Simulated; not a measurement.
# Sr2Mg2, a composed functional: a self-consistent calculation at fixed positions

Program: an electronic-structure code (development build), plane waves with its own PAW datasets. The cell is strained, with displaced atoms. It was generated, and needn't be a real material.

## Input

Lengths are in Å, energies in eV and positions fractional. Keys for the starting density, mixing and convergence are left out.

```yaml
crystal:
  lattice:
    - [7.676563, 0.030613, -0.168434]
    - [0.015306, 3.887262, 0.037831]
    - [-0.084217, 0.037831, 3.932754]
  atoms:
    - { symbol: Sr, position: [0.258045, 0.482635, 0.52674] }
    - { symbol: Sr, position: [0.777195, 0.500953, 0.542727] }
    - { symbol: Mg, position: [0.033523, 0.984647, 0.023136] }
    - { symbol: Mg, position: [0.47799, 0.107917, 0.977763] }
kpoints:
  mp_grid: { grid: [2, 3, 3], shift: [0, 0, 0] }
magnetization:
  spin_polarized: false
scf:
  occupations: { method: fermi_dirac }
hamiltonian:
  pseudopotentials: { kind: paw }
  xc:
    exchange: pbe
    correlation: pbe
    exx: { coeff: 0.424, omega: 0.239 }
basis:
  ecutwfc: 420
```

## Result

The hybrid ran on the mesh above. Its free energy and density were then corrected to a 3×5×5 mesh, by adding the change that a PBE run showed between the two meshes.

- Free energy: -10944.4253 eV per cell, -2736.1063 eV per atom (its zero depends on the PAW datasets)
- Valence electrons: 40
- k-points at the start of the run: 10
- Spin: not polarised

Electrons near each atom are the smooth valence density's integral over a sphere (radii in Å: Sr 1.40, Mg 1.40). The spheres may overlap, only waves up to 11 Å⁻¹ are summed, and the values aren't ionic charges.

| Atom | Electrons |
|---|---|
| Sr 1 | 8.15 |
| Sr 2 | 8.05 |
| Mg 3 | 8.97 |
| Mg 4 | 8.95 |

Long-wave Fourier components of the smooth valence density, as its integral over the cell times exp(-iG·r), in electrons:

| h k l | d, Å | Re | Im |
|---|---|---|---|
| 1 0 0 | 7.671 | 0.93 | -3.39 |
| 0 0 1 | 3.929 | 4.04 | 2.54 |
| 0 1 0 | 3.887 | 2.18 | -4.80 |
| 2 0 0 | 3.836 | 3.38 | 1.47 |
| 1 0 -1 | 3.561 | -0.12 | -0.51 |
| 1 1 0 | 3.479 | -0.20 | 3.08 |
| 1 -1 0 | 3.455 | 2.01 | -7.78 |
| 1 0 1 | 3.437 | -1.28 | -4.34 |
| 2 0 -1 | 2.806 | 21.7 | -0.95 |
| 0 1 1 | 2.791 | 20.9 | -5.22 |
| 2 1 0 | 2.742 | 20.6 | -6.15 |
| 0 1 -1 | 2.736 | 19.1 | -1.15 |
| 2 -1 0 | 2.718 | 17.6 | -0.01 |
| 2 0 1 | 2.687 | 18.9 | -4.23 |

This state isn't known to be the ground state.
